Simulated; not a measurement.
# Cr4Si2O8, PBE +U: a self-consistent calculation at fixed positions

Program: an electronic-structure code (development build), plane waves with its own PAW datasets. The cell is a slab in vacuum. It was generated, and needn't be a real material.

## Input

Lengths are in Å, energies in eV and positions fractional. Keys for the starting density, mixing and convergence are left out.

```yaml
crystal:
  lattice:
    - [5.527582, 0.0, 0.0]
    - [1.435906, 6.111166, 0.0]
    - [0.0, 0.0, 20.82046913]
  atoms:
    - { symbol: Cr, position: [0.968574, 0.20554, 0.40825209], spin: 3.0 }
    - { symbol: Cr, position: [0.388562, 0.124397, 0.46335291], spin: -3.0 }
    - { symbol: Cr, position: [0.007736, 0.742639, 0.41880827], spin: 3.0 }
    - { symbol: Cr, position: [0.101811, 0.467326, 0.57463524], spin: 3.0 }
    - { symbol: Si, position: [0.920469, 0.032435, 0.54504877] }
    - { symbol: Si, position: [0.521675, 0.591923, 0.50069304] }
    - { symbol: O, position: [0.053349, 0.785619, 0.59174791] }
    - { symbol: O, position: [0.08814, 0.174729, 0.55180789] }
    - { symbol: O, position: [0.661214, 0.094101, 0.57231139] }
    - { symbol: O, position: [0.837704, 0.971096, 0.46548392] }
    - { symbol: O, position: [0.380413, 0.831411, 0.44452133] }
    - { symbol: O, position: [0.341211, 0.429487, 0.49352769] }
    - { symbol: O, position: [0.814564, 0.485518, 0.46801823] }
    - { symbol: O, position: [0.617418, 0.642352, 0.56190204] }
kpoints:
  mp_grid: { grid: [4, 3, 1], shift: [0.5, 0.5, 0.0] }
magnetization:
  spin_polarized: true
scf:
  occupations: { method: fermi_dirac, width: 0.1408 }
hamiltonian:
  pseudopotentials: { kind: paw }
  xc: pbe
  hubbard:
    sites: [{ species: Cr, l: d, u_eff: 4.14 }]
    projectors: all-electron-ortho-atomic
efield:
  axis: 3
  dipole_correction: true
basis:
  ecutwfc: 420
```

## Result

- Free energy: -19310.6374 eV per cell, -1379.3312 eV per atom (its zero depends on the PAW datasets)
- Energy extrapolated to zero smearing: -19310.5429 eV per cell
- Valence electrons: 112
- k-points at the start of the run: 6
- Spin: collinear
- Total spin moment of the cell: about 8.0 μB

Electrons near each atom are the smooth valence density's integral over a sphere (radii in Å: Cr 1.40, Si 1.40, O 0.95). The spheres may overlap, only waves up to 11 Å⁻¹ are summed, and the values aren't ionic charges. The spin moments are the program's own, from other spheres that don't overlap.

| Atom | Electrons | Spin moment, μB |
|---|---|---|
| Cr 1 | 13.05 | 3.55 |
| Cr 2 | 13.30 | -2.87 |
| Cr 3 | 13.20 | 2.86 |
| Cr 4 | 13.15 | 2.94 |
| Si 5 | 7.69 | 0.01 |
| Si 6 | 7.15 | 0.00 |
| O 7 | 5.56 | -0.43 |
| O 8 | 6.00 | 0.00 |
| O 9 | 5.76 | -0.22 |
| O 10 | 5.82 | -0.04 |
| O 11 | 5.69 | -0.03 |
| O 12 | 5.89 | 0.00 |
| O 13 | 5.67 | -0.15 |
| O 14 | 5.84 | -0.12 |

Long-wave Fourier components of the smooth valence density, as its integral over the cell times exp(-iG·r), in electrons:

| h k l | d, Å | Re | Im |
|---|---|---|---|
| 0 0 1 | 20.820 | -102 | -4.67 |
| 0 0 2 | 10.410 | 74.9 | 8.02 |
| 0 0 3 | 6.940 | -39.0 | -9.51 |
| 0 1 0 | 6.111 | 2.69 | -4.96 |
| 0 1 1 | 5.864 | -3.59 | -1.61 |
| 0 1 -1 | 5.864 | -1.11 | 11.7 |
| 1 0 0 | 5.381 | 24.5 | -6.26 |
| 0 1 2 | 5.270 | 2.86 | 6.54 |
| 0 1 -2 | 5.270 | 0.05 | -17.1 |
| 1 0 1 | 5.210 | -18.8 | 2.50 |
| 1 0 -1 | 5.210 | -20.7 | 9.36 |
| 0 0 4 | 5.205 | 3.99 | 9.57 |
| 1 0 2 | 4.780 | 5.97 | -0.03 |
| 1 0 -2 | 4.780 | 8.72 | -9.99 |

This state isn't known to be the ground state.
